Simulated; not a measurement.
# GeLu2, r2SCAN: a self-consistent calculation at fixed positions

Program: an electronic-structure code (development build), plane waves with its own PAW datasets. The cell is a known structure type with other elements put in, at an estimated volume. It was generated, and needn't be a real material.

## Input

Lengths are in Å, energies in eV and positions fractional. Keys for the starting density, mixing and convergence are left out.

```yaml
crystal:
  lattice:
    - [1.755825, 3.041174, 0.0]
    - [-1.755825, 3.041174, 0.0]
    - [0.0, 0.0, 5.688363]
  atoms:
    - { symbol: Ge, position: [0.0, 0.0, 0.0] }
    - { symbol: Lu, position: [0.3333, 0.3334, 0.25] }
    - { symbol: Lu, position: [0.3334, 0.3333, 0.75] }
kpoints:
  mp_grid: { grid: [6, 6, 3], shift: [0.0, 0.0, 0.5] }
magnetization:
  spin_polarized: false
scf:
  occupations: { method: cold, width: 0.147 }
  lower_state_search: "off"
hamiltonian:
  pseudopotentials: { kind: paw }
  xc: r2scan
basis:
  ecutwfc: 500
```

## Result

- Free energy: -33787.9538 eV per cell, -11262.6513 eV per atom (its zero depends on the PAW datasets)
- Energy extrapolated to zero smearing: -33787.9525 eV per cell
- Valence electrons: 64
- k-points at the start of the run: 34
- Spin: not polarised

Electrons near each atom are the smooth valence density's integral over a sphere (radii in Å: Ge 1.40, Lu 1.40). The spheres may overlap, only waves up to 11 Å⁻¹ are summed, and the values aren't ionic charges.

| Atom | Electrons |
|---|---|
| Ge 1 | 14.08 |
| Lu 2 | 23.35 |
| Lu 3 | 23.35 |

Long-wave Fourier components of the smooth valence density, as its integral over the cell times exp(-iG·r), in electrons:

| h k l | d, Å | Re | Im |
|---|---|---|---|
| 0 0 1 | 5.688 | 12.5 | 0.00 |
| 0 1 0 | 3.041 | -7.39 | -30.1 |
| 1 0 0 | 3.041 | -7.39 | -30.1 |
| 1 1 0 | 3.041 | -7.38 | 30.1 |
| 0 0 2 | 2.844 | -23.7 | 0.00 |
| 0 1 1 | 2.682 | 9.10 | -0.09 |
| 0 1 -1 | 2.682 | 9.09 | -0.11 |
| 1 0 1 | 2.682 | 9.09 | -0.11 |
| 1 0 -1 | 2.682 | 9.10 | -0.09 |
| 1 1 1 | 2.682 | 9.09 | 0.10 |
| 1 1 -1 | 2.682 | 9.09 | 0.10 |
| 0 1 2 | 2.077 | 20.5 | 22.7 |
| 0 1 -2 | 2.077 | 20.5 | 22.7 |
| 1 0 2 | 2.077 | 20.5 | 22.7 |

This state isn't known to be the ground state.
